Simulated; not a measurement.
# Ag2Cd4Au2, PBE: a self-consistent calculation at fixed positions

Program: an electronic-structure code (development build), plane waves with its own PAW datasets. The cell is a slab in vacuum. It was generated, and needn't be a real material.

## Input

Lengths are in Å, energies in eV and positions fractional. Keys for the starting density, mixing and convergence are left out.

```yaml
crystal:
  lattice:
    - [4.630933, 0.0, 0.0]
    - [-2.324528, -4.029442, 0.0]
    - [0.0, 0.0, 20.347337]
  atoms:
    - { symbol: Ag, position: [0.244792, 0.686323, 0.167755] }
    - { symbol: Ag, position: [0.600889, 0.37714, 0.352456] }
    - { symbol: Cd, position: [0.283214, 0.709458, 0.018358] }
    - { symbol: Cd, position: [0.647079, 0.415604, 0.208904] }
    - { symbol: Cd, position: [0.950005, 0.058218, 0.116081] }
    - { symbol: Cd, position: [0.254853, 0.685298, 0.299631] }
    - { symbol: Au, position: [0.649036, 0.381447, 0.06983] }
    - { symbol: Au, position: [0.957661, 0.014523, 0.249845] }
kpoints:
  mp_grid: { grid: [5, 5, 1], shift: [0.0, 0.5, 0.0] }
magnetization:
  spin_polarized: false
scf:
  occupations: { method: fermi_dirac }
  lower_state_search: "off"
hamiltonian:
  pseudopotentials: { kind: paw }
  xc: pbe
basis:
  ecutwfc: 420
```

## Result

- Free energy: -74495.9710 eV per cell, -9311.9964 eV per atom (its zero depends on the PAW datasets)
- Energy extrapolated to zero smearing: -74495.9329 eV per cell
- Valence electrons: 156
- k-points at the start of the run: 13
- Spin: not polarised

Electrons near each atom are the smooth valence density's integral over a sphere (radii in Å: Ag 1.40, Cd 1.40, Au 1.40). The spheres may overlap, only waves up to 11 Å⁻¹ are summed, and the values aren't ionic charges.

| Atom | Electrons |
|---|---|
| Ag 1 | 18.20 |
| Ag 2 | 17.91 |
| Cd 3 | 18.64 |
| Cd 4 | 18.96 |
| Cd 5 | 18.85 |
| Cd 6 | 18.81 |
| Au 7 | 17.86 |
| Au 8 | 17.93 |

Long-wave Fourier components of the smooth valence density, as the integral over the cell of the density times exp(-iG·r), in electrons:

| h k l | d, Å | Re | Im |
|---|---|---|---|
| 0 0 1 | 20.347 | 48.4 | -112 |
| 0 0 2 | 10.174 | -32.4 | -33.9 |
| 0 0 3 | 6.782 | 11.8 | -2.43 |
| 0 0 4 | 5.087 | 4.37 | -23.0 |
| 0 0 5 | 4.069 | -0.47 | -3.99 |
| 0 1 0 | 4.029 | -21.8 | 8.36 |
| 1 -1 0 | 4.019 | -13.8 | -10.6 |
| 1 0 0 | 4.011 | -4.38 | -4.37 |
| 0 1 1 | 3.953 | 1.73 | 22.0 |
| 0 1 -1 | 3.953 | -2.79 | -4.87 |
| 1 -1 1 | 3.943 | -19.1 | 9.43 |
| 1 -1 -1 | 3.943 | -0.25 | 4.16 |
| 1 0 1 | 3.936 | 6.75 | -6.74 |
| 1 0 -1 | 3.936 | 3.97 | -4.69 |

This state isn't known to be the ground state.
